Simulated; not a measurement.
# Sm4Se3O4, r2SCAN: a self-consistent calculation at fixed positions

Program: an electronic-structure code (development build), plane waves with its own PAW datasets. The cell is a known structure type with other elements put in, at an estimated volume. It was generated, and needn't be a real material.

## Input

Lengths are in Å, energies in eV and positions fractional. Keys for the starting density, mixing and convergence are left out.

```yaml
crystal:
  lattice:
    - [-8.53131742, 0.0, 0.0]
    - [0.0, -4.07145308, 0.0]
    - [0.0, 2.03572654, 6.54555998]
  atoms:
    - { symbol: Sm, position: [0.0, 1.0e-05, 2.0e-05] }
    - { symbol: Sm, position: [0.5, 0.01807, 0.03614] }
    - { symbol: Sm, position: [0.76359, 0.6856, 0.3712] }
    - { symbol: Sm, position: [0.23641, 0.6856, 0.3712] }
    - { symbol: Se, position: [0.6431, 0.35729, 0.71458] }
    - { symbol: Se, position: [0.3569, 0.35729, 0.71458] }
    - { symbol: Se, position: [0.0, 0.31153, 0.62306] }
    - { symbol: O, position: [0.7562, 0.0897, 0.1794] }
    - { symbol: O, position: [0.2438, 0.0897, 0.1794] }
    - { symbol: O, position: [0.0, 0.5871, 0.1742] }
    - { symbol: O, position: [0.5, 0.6169, 0.2338] }
kpoints:
  mp_grid: { grid: [2, 5, 3], shift: [0.0, 0.5, 0.0] }
magnetization:
  spin_polarized: false
scf:
  occupations: { method: fermi_dirac }
hamiltonian:
  pseudopotentials: { kind: paw }
  xc: r2scan
basis:
  ecutwfc: 500
```

## Result

- Free energy: -51741.7791 eV per cell, -4703.7981 eV per atom (its zero depends on the PAW datasets)
- Energy extrapolated to zero smearing: -51741.3092 eV per cell
- Valence electrons: 136
- k-points at the start of the run: 16 (the crystal's symmetry wasn't imposed)
- Spin: not polarised

Electrons near each atom are the smooth valence density's integral over a sphere (radii in Å: Sm 1.40, Se 1.40, O 0.95). The spheres may overlap, only waves up to 11 Å⁻¹ are summed, and the values aren't ionic charges.

| Atom | Electrons |
|---|---|
| Sm 1 | 13.60 |
| Sm 2 | 13.61 |
| Sm 3 | 13.58 |
| Sm 4 | 13.58 |
| Se 5 | 15.03 |
| Se 6 | 15.03 |
| Se 7 | 15.02 |
| O 8 | 5.68 |
| O 9 | 5.68 |
| O 10 | 5.70 |
| O 11 | 5.66 |

Long-wave Fourier components of the smooth valence density, as its integral over the cell times exp(-iG·r), in electrons:

| h k l | d, Å | Re | Im |
|---|---|---|---|
| 1 0 0 | 8.531 | -0.75 | 0.00 |
| 0 0 1 | 6.546 | -0.72 | -5.27 |
| 1 0 1 | 5.193 | -5.17 | -5.65 |
| 1 0 -1 | 5.193 | -5.17 | 5.66 |
| 2 0 0 | 4.266 | 7.61 | 0.00 |
| 0 1 0 | 3.888 | -7.13 | -12.4 |
| 0 1 -1 | 3.888 | -7.13 | 12.4 |
| 2 0 1 | 3.574 | 24.4 | 14.8 |
| 2 0 -1 | 3.574 | 24.4 | -14.8 |
| 1 1 0 | 3.538 | 3.91 | 2.16 |
| 1 1 -1 | 3.538 | 3.91 | -2.16 |
| 1 -1 0 | 3.538 | 3.91 | -2.19 |
| 1 -1 1 | 3.538 | 3.91 | 2.19 |
| 0 0 2 | 3.273 | -17.1 | -19.2 |

This state isn't known to be the ground state.
